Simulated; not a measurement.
# AgFeS2, HSE06: a self-consistent calculation at fixed positions

Program: an electronic-structure code (development build), plane waves with its own PAW datasets. The cell is a known structure type with other elements put in, at an estimated volume. It was generated, and needn't be a real material.

## Input

Lengths are in Å, energies in eV and positions fractional. Keys for the starting density, mixing and convergence are left out.

```yaml
crystal:
  lattice:
    - [3.45770198, 0.0, 0.0]
    - [-1.72885049, 2.99445882, 0.0]
    - [0.0, 0.0, 6.75733741]
  atoms:
    - { symbol: Ag, position: [0.3333, 0.6667, 0.545] }
    - { symbol: Fe, position: [0.0, 0.0, 0.0], spin: 4.0 }
    - { symbol: S, position: [0.3333, 0.6667, 0.186] }
    - { symbol: S, position: [0.6667, 0.3333, 0.814] }
kpoints:
  mp_grid: { grid: [6, 6, 3], shift: [0, 0, 0] }
magnetization:
  spin_polarized: true
scf:
  occupations: { method: fermi_dirac }
hamiltonian:
  pseudopotentials: { kind: paw }
  xc: hse06
basis:
  ecutwfc: 420
```

## Result

- Free energy: -13879.0403 eV per cell, -3469.7601 eV per atom (its zero depends on the PAW datasets)
- Energy extrapolated to zero smearing: -13879.0357 eV per cell
- Valence electrons: 47
- k-points at the start of the run: 34
- Spin: collinear
- Total spin moment of the cell: about 5.0 μB

Electrons near each atom are the smooth valence density's integral over a sphere (radii in Å: Ag 1.40, Fe 1.40, S 1.32). The spheres may overlap, only waves up to 11 Å⁻¹ are summed, and the values aren't ionic charges. The spin moments are the program's own, from other spheres that don't overlap.

| Atom | Electrons | Spin moment, μB |
|---|---|---|
| Ag 1 | 18.02 | 0.06 |
| Fe 2 | 15.53 | 3.90 |
| S 3 | 5.55 | 0.31 |
| S 4 | 5.57 | 0.26 |

Long-wave Fourier components of the smooth valence density, as the integral over the cell of the density times exp(-iG·r), in electrons:

| h k l | d, Å | Re | Im |
|---|---|---|---|
| 0 0 1 | 6.757 | 2.02 | 4.80 |
| 0 0 2 | 3.379 | 19.1 | -7.32 |
| 0 1 0 | 2.994 | 2.23 | 10.9 |
| 1 0 0 | 2.994 | 2.23 | -10.9 |
| 1 -1 0 | 2.994 | 2.23 | 10.9 |
| 0 1 1 | 2.738 | 16.1 | -11.5 |
| 0 1 -1 | 2.738 | 14.7 | -8.17 |
| 1 0 1 | 2.738 | 14.7 | 8.17 |
| 1 0 -1 | 2.738 | 16.1 | 11.5 |
| 1 -1 1 | 2.738 | 16.1 | -11.5 |
| 1 -1 -1 | 2.738 | 14.7 | -8.17 |
| 0 0 3 | 2.252 | 0.26 | 7.32 |
| 0 1 2 | 2.241 | 12.1 | 9.74 |
| 0 1 -2 | 2.241 | -0.21 | 4.53 |

This state isn't known to be the ground state. A hybrid can settle in a wrong state on a partly filled d or f shell, so these values are doubtful.
